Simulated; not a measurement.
# BaSm2NiO5BiKSe2, RPBE: a self-consistent calculation at fixed positions

Program: an electronic-structure code (development build), plane waves with its own PAW datasets. The cell is a stack of two films. It was generated, and needn't be a real material.

## Input

Lengths are in Å, energies in eV and positions fractional. Keys for the starting density, mixing and convergence are left out.

```yaml
crystal:
  lattice:
    - [4.104057, 0.024698, -0.022602]
    - [2.09566, 7.331999, 0.053846]
    - [-0.051693, 0.08434, 9.286769]
  atoms:
    - { symbol: Ba, position: [0.566376, 0.939566, 0.30935] }
    - { symbol: Sm, position: [0.789835, 0.454012, 0.185281] }
    - { symbol: Sm, position: [0.327734, 0.469482, 0.464255] }
    - { symbol: Ni, position: [0.262291, 0.72939, 0.055216] }
    - { symbol: O, position: [0.858512, 0.296607, 0.380049] }
    - { symbol: O, position: [0.043184, 0.121207, 0.10515] }
    - { symbol: O, position: [0.215629, 0.631287, 0.235192] }
    - { symbol: O, position: [0.372508, 0.387268, 0.009796] }
    - { symbol: O, position: [0.672771, 0.744276, 0.099944] }
    - { symbol: Bi, position: [0.893461, 0.735349, 0.663738] }
    - { symbol: K, position: [0.178391, 0.184742, 0.902923] }
    - { symbol: Se, position: [0.229723, 0.968527, 0.556801] }
    - { symbol: Se, position: [0.455235, 0.481576, 0.810179] }
kpoints:
  mp_grid: { grid: [5, 3, 2], shift: [0.5, 0.5, 0.5] }
magnetization:
  spin_polarized: false
scf:
  occupations: { method: fermi_dirac, width: 0.0376 }
  lower_state_search: "off"
hamiltonian:
  pseudopotentials: { kind: paw }
  xc: rpbe
basis:
  ecutwfc: 420
```

## Result

- Free energy: -56057.0959 eV per cell, -4312.0843 eV per atom (its zero depends on the PAW datasets)
- Energy extrapolated to zero smearing: -56056.9923 eV per cell
- Valence electrons: 146
- k-points at the start of the run: 15
- Spin: not polarised

Electrons near each atom are the smooth valence density's integral over a sphere (radii in Å: Ba 1.40, Sm 1.40, Ni 1.38, O 0.95, Bi 1.40, K 1.40, Se 1.40). The spheres may overlap, only waves up to 11 Å⁻¹ are summed, and the values aren't ionic charges.

| Atom | Electrons |
|---|---|
| Ba 1 | 7.50 |
| Sm 2 | 13.85 |
| Sm 3 | 13.73 |
| Ni 4 | 17.92 |
| O 5 | 5.60 |
| O 6 | 5.50 |
| O 7 | 5.64 |
| O 8 | 5.55 |
| O 9 | 5.67 |
| Bi 10 | 12.84 |
| K 11 | 8.24 |
| Se 12 | 15.12 |
| Se 13 | 14.99 |

Long-wave Fourier components of the smooth valence density, as its integral over the cell times exp(-iG·r), in electrons:

| h k l | d, Å | Re | Im |
|---|---|---|---|
| 0 0 1 | 9.285 | 7.22 | -12.0 |
| 0 1 0 | 7.318 | -26.0 | 16.9 |
| 0 1 1 | 5.799 | -13.4 | 6.29 |
| 0 1 -1 | 5.698 | -11.6 | -1.87 |
| 0 0 2 | 4.643 | 11.1 | -19.2 |
| 1 1 0 | 3.964 | 22.4 | -6.26 |
| 0 1 2 | 3.953 | 43.1 | -10.0 |
| 1 0 0 | 3.939 | -4.59 | -28.8 |
| 0 1 -2 | 3.889 | -17.5 | 10.1 |
| 0 2 0 | 3.659 | 8.62 | 7.43 |
| 1 1 -1 | 3.653 | 23.4 | -2.96 |
| 1 0 -1 | 3.647 | -13.8 | 0.63 |
| 1 1 1 | 3.638 | -2.68 | -6.29 |
| 1 0 1 | 3.606 | 3.51 | -7.29 |

This state isn't known to be the ground state.
